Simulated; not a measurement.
# Cs4Si2P4, PBEsol: a self-consistent calculation at fixed positions

Program: an electronic-structure code (development build), plane waves with its own PAW datasets. The cell matches entry 1008522 of the Crystallography Open Database, at 1.022 times its volume per atom.

## Input

Lengths are in Å, energies in eV and positions fractional. Keys for the starting density, mixing and convergence are left out.

```yaml
crystal:
  lattice:
    - [0.0, 0.0, 6.240346]
    - [7.114055, -3.757704, 3.120173]
    - [7.114055, 3.757704, -3.120173]
  atoms:
    - { symbol: Cs, position: [0.3364, 0.0147, 0.6875] }
    - { symbol: Cs, position: [0.6636, 0.9853, 0.3125] }
    - { symbol: Cs, position: [0.1636, 0.6875, 0.0147] }
    - { symbol: Cs, position: [0.8364, 0.3125, 0.9853] }
    - { symbol: Si, position: [0.25, 0.5, 0.5] }
    - { symbol: Si, position: [0.75, 0.5, 0.5] }
    - { symbol: P, position: [0.348, 0.7393, 0.4353] }
    - { symbol: P, position: [0.652, 0.2607, 0.5647] }
    - { symbol: P, position: [0.152, 0.4353, 0.7393] }
    - { symbol: P, position: [0.848, 0.5647, 0.2607] }
kpoints:
  mp_grid: { grid: [4, 3, 3], shift: [0.5, 0.5, 0.5] }
magnetization:
  spin_polarized: false
scf:
  occupations: { method: methfessel_paxton, width: 0.0288 }
  lower_state_search: "off"
hamiltonian:
  pseudopotentials: { kind: paw }
  xc: pbesol
total_charge: 1
basis:
  ecutwfc: 420
```

## Result

- Free energy: -26556.9247 eV per cell, -2655.6925 eV per atom (its zero depends on the PAW datasets)
- Energy extrapolated to zero smearing: -26556.9247 eV per cell
- Valence electrons: 63
- k-points at the start of the run: 12
- Spin: not polarised

Electrons near each atom are the smooth valence density's integral over a sphere (radii in Å: Cs 1.40, Si 1.40, P 1.39). The spheres may overlap, only waves up to 11 Å⁻¹ are summed, and the values aren't ionic charges.

| Atom | Electrons |
|---|---|
| Cs 1 | 6.67 |
| Cs 2 | 6.67 |
| Cs 3 | 6.67 |
| Cs 4 | 6.67 |
| Si 5 | 3.60 |
| Si 6 | 3.60 |
| P 7 | 4.48 |
| P 8 | 4.48 |
| P 9 | 4.48 |
| P 10 | 4.48 |

Long-wave Fourier components of the smooth valence density, as its integral over the cell times exp(-iG·r), in electrons:

| h k l | d, Å | Re | Im |
|---|---|---|---|
| 0 1 1 | 7.114 | 5.74 | 0.00 |
| 0 0 1 | 6.645 | -5.88 | 0.00 |
| 0 1 0 | 6.645 | -5.88 | 0.00 |
| 0 1 2 | 4.011 | -12.3 | 0.00 |
| 0 2 1 | 4.011 | -12.3 | 0.00 |
| 1 0 -2 | 3.980 | 6.70 | 0.00 |
| 1 1 1 | 3.980 | 6.70 | 0.00 |
| 1 2 0 | 3.980 | -6.70 | 0.00 |
| 1 -1 -1 | 3.980 | -6.70 | 0.00 |
| 0 1 -1 | 3.758 | -8.30 | 0.00 |
| 0 2 2 | 3.557 | -16.0 | 0.00 |
| 0 0 2 | 3.323 | 3.18 | 0.00 |
| 0 2 0 | 3.323 | 3.18 | 0.00 |
| 1 0 1 | 3.140 | 13.2 | 0.00 |

This state isn't known to be the ground state.
